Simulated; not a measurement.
# CH4, PBE: a self-consistent calculation at fixed positions

Program: an electronic-structure code (development build), plane waves with its own PAW datasets. The system is an isolated atom, molecule or cluster in a periodic box.

## Input

Lengths are in Å, energies in eV and positions fractional. Keys for the starting density, mixing and convergence are left out.

```yaml
crystal:
  lattice:
    - [10.357873, 0.0, 0.0]
    - [0.0, 10.52009, 0.0]
    - [0.0, 0.0, 10.340681]
  atoms:
    - { symbol: C, position: [0.506691689, 0.503768943, 0.491994244] }
    - { symbol: H, position: [0.574163428, 0.419270269, 0.435688149] }
    - { symbol: H, position: [0.490917477, 0.580729731, 0.426544538] }
    - { symbol: H, position: [0.425836572, 0.448024714, 0.51404606] }
    - { symbol: H, position: [0.547388125, 0.530974307, 0.573455462] }
kpoints:
  mp_grid: { grid: [1, 1, 1], shift: [0.0, 0.0, 0.0] }
magnetization:
  spin_polarized: false
scf:
  occupations: { method: fermi_dirac }
  lower_state_search: "off"
hamiltonian:
  pseudopotentials: { kind: paw }
  xc: pbe
basis:
  ecutwfc: 420
```

## Result

- Free energy: -314.9962 eV per cell, -62.9992 eV per atom (its zero depends on the PAW datasets)
- Energy extrapolated to zero smearing: -314.9962 eV per cell
- Valence electrons: 8
- k-points at the start of the run: 1
- Spin: not polarised

Electrons near each atom are the smooth valence density's integral over a sphere (radii in Å: C 1.06, H 0.66). The spheres may overlap, only waves up to 11 Å⁻¹ are summed, and the values aren't ionic charges.

| Atom | Electrons |
|---|---|
| C 1 | 4.62 |
| H 2 | 0.69 |
| H 3 | 0.90 |
| H 4 | 0.93 |
| H 5 | 1.02 |

Long-wave Fourier components of the smooth valence density, as its integral over the cell times exp(-iG·r), in electrons:

| h k l | d, Å | Re | Im |
|---|---|---|---|
| 0 1 0 | 10.520 | -7.39 | -0.03 |
| 1 0 0 | 10.358 | -7.42 | 0.40 |
| 0 0 1 | 10.341 | -7.40 | -0.49 |
| 1 1 0 | 7.381 | 6.91 | -0.38 |
| 1 -1 0 | 7.381 | 6.82 | -0.32 |
| 0 1 1 | 7.375 | 6.82 | 0.45 |
| 0 1 -1 | 7.375 | 6.88 | -0.34 |
| 1 0 1 | 7.318 | 6.94 | 0.13 |
| 1 0 -1 | 7.318 | 6.81 | -0.79 |
| 1 1 1 | 6.008 | -6.44 | -0.18 |
| 1 1 -1 | 6.008 | -6.36 | 0.77 |
| 1 -1 1 | 6.008 | -6.40 | 0.02 |
| 1 -1 -1 | 6.008 | -6.28 | 0.55 |
| 0 2 0 | 5.260 | 5.84 | 0.03 |

This state isn't known to be the ground state.
